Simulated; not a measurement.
# Na4Ni2Y2, PBE: a self-consistent calculation at fixed positions

Program: an electronic-structure code (development build), plane waves with its own PAW datasets. The cell is a known structure type with other elements put in, at an estimated volume. It was generated, and needn't be a real material.

## Input

Lengths are in Å, energies in eV and positions fractional. Keys for the starting density, mixing and convergence are left out.

```yaml
crystal:
  lattice:
    - [2.742785, 2.772395, 0.0]
    - [2.742785, -2.772395, 0.0]
    - [0.0, 0.0, -10.05213]
  atoms:
    - { symbol: Na, position: [0.25, 0.25, 0.0] }
    - { symbol: Na, position: [0.75, 0.75, 0.0] }
    - { symbol: Ni, position: [0.25, 0.25, 0.5] }
    - { symbol: Ni, position: [0.75, 0.75, 0.5] }
    - { symbol: "Y", position: [0.25, 0.75, 0.76584] }
    - { symbol: "Y", position: [0.75, 0.25, 0.23416] }
    - { symbol: Na, position: [0.25, 0.75, 0.3414] }
    - { symbol: Na, position: [0.75, 0.25, 0.6586] }
kpoints:
  mp_grid: { grid: [5, 5, 2], shift: [0.5, 0.5, 0.5] }
magnetization:
  spin_polarized: false
scf:
  occupations: { method: gaussian, width: 0.1652 }
  lower_state_search: "off"
hamiltonian:
  pseudopotentials: { kind: paw }
  xc: pbe
basis:
  ecutwfc: 420
```

## Result

- Free energy: -25315.9816 eV per cell, -3164.4977 eV per atom (its zero depends on the PAW datasets)
- Energy extrapolated to zero smearing: -25315.9364 eV per cell
- Valence electrons: 94
- k-points at the start of the run: 9
- Spin: not polarised

Electrons near each atom are the smooth valence density's integral over a sphere (radii in Å: Na 1.40, Ni 1.38, Y 1.40). The spheres may overlap, only waves up to 11 Å⁻¹ are summed, and the values aren't ionic charges.

| Atom | Electrons |
|---|---|
| Na 1 | 8.56 |
| Na 2 | 8.56 |
| Ni 3 | 17.39 |
| Ni 4 | 17.39 |
| Y 5 | 8.91 |
| Y 6 | 8.91 |
| Na 7 | 8.82 |
| Na 8 | 8.82 |

Long-wave Fourier components of the smooth valence density, as its integral over the cell times exp(-iG·r), in electrons:

| h k l | d, Å | Re | Im |
|---|---|---|---|
| 0 0 1 | 10.052 | -25.2 | 0.00 |
| 0 0 2 | 5.026 | 25.8 | 0.00 |
| 0 1 1 | 3.636 | -0.53 | 0.00 |
| 0 1 -1 | 3.636 | 0.53 | 0.00 |
| 1 0 1 | 3.636 | 0.53 | 0.00 |
| 1 0 -1 | 3.636 | -0.53 | 0.00 |
| 0 0 3 | 3.351 | -4.54 | 0.00 |
| 0 1 2 | 3.081 | -14.2 | 0.00 |
| 0 1 -2 | 3.081 | 14.2 | 0.00 |
| 1 0 2 | 3.081 | 14.2 | 0.00 |
| 1 0 -2 | 3.081 | -14.2 | 0.00 |
| 1 -1 0 | 2.772 | 16.7 | 0.00 |
| 1 1 0 | 2.743 | -16.6 | 0.00 |
| 1 -1 1 | 2.673 | -7.09 | 0.00 |

This state isn't known to be the ground state.
